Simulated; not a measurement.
# I2BaH2, a composed functional: a self-consistent calculation at fixed positions

Program: an electronic-structure code (development build), plane waves with its own PAW datasets. The cell is a crystal's, with a point defect. It was generated, and needn't be a real material.

## Input

Lengths are in Å, energies in eV and positions fractional. Keys for the starting density, mixing and convergence are left out.

```yaml
crystal:
  lattice:
    - [4.827834, -0.029484, -0.084295]
    - [-0.029484, 4.699623, 0.124704]
    - [-0.138562, 0.204984, 7.557958]
  atoms:
    - { symbol: I, position: [0.23199, 0.252413, 0.656896] }
    - { symbol: I, position: [0.746147, 0.751351, 0.351966] }
    - { symbol: Ba, position: [0.765942, 0.73911, 0.817695] }
    - { symbol: H, position: [0.75624, 0.254567, 0.999319] }
    - { symbol: H, position: [0.263287, 0.763171, 0.997105] }
kpoints:
  mp_grid: { grid: [2, 2, 2], shift: [0, 0, 0] }
magnetization:
  spin_polarized: false
scf:
  occupations: { method: fermi_dirac }
hamiltonian:
  pseudopotentials: { kind: paw }
  xc:
    exchange: hjs_pbesol
    correlation: pbesol
    exx: { coeff: 0.315, omega: 0.167 }
basis:
  ecutwfc: 420
```

## Result

The hybrid ran on the mesh above. Its free energy and density were then corrected to a 4×4×3 mesh, by adding the change that a PBEsol run showed between the two meshes.

- Free energy: -20860.1310 eV per cell, -4172.0262 eV per atom (its zero depends on the PAW datasets)
- Valence electrons: 46
- k-points at the start of the run: 8
- Spin: not polarised

Electrons near each atom are the smooth valence density's integral over a sphere (radii in Å: I 1.40, Ba 1.40, H 0.66). The spheres may overlap, only waves up to 11 Å⁻¹ are summed, and the values aren't ionic charges.

| Atom | Electrons |
|---|---|
| I 1 | 15.03 |
| I 2 | 14.96 |
| Ba 3 | 7.31 |
| H 4 | 0.50 |
| H 5 | 0.48 |

Long-wave Fourier components of the smooth valence density, as its integral over the cell times exp(-iG·r), in electrons:

| h k l | d, Å | Re | Im |
|---|---|---|---|
| 0 0 1 | 7.546 | -12.6 | 7.72 |
| 1 0 0 | 4.825 | 1.78 | 6.16 |
| 0 1 0 | 4.694 | -0.44 | 5.92 |
| 1 0 -1 | 4.132 | -16.2 | -0.41 |
| 0 1 1 | 4.085 | 15.6 | 0.93 |
| 1 0 1 | 4.002 | 15.1 | 3.34 |
| 0 1 -1 | 3.894 | -15.5 | 1.93 |
| 0 0 2 | 3.773 | -9.78 | 4.16 |
| 1 -1 0 | 3.383 | 24.7 | 1.08 |
| 1 1 0 | 3.346 | -24.6 | -1.30 |
| 1 -1 -1 | 3.163 | -11.6 | -4.83 |
| 1 1 1 | 3.075 | 12.3 | -2.99 |
| 1 1 -1 | 3.044 | 11.0 | 4.00 |
| 1 0 -2 | 3.025 | 20.9 | -0.11 |

This state isn't known to be the ground state.
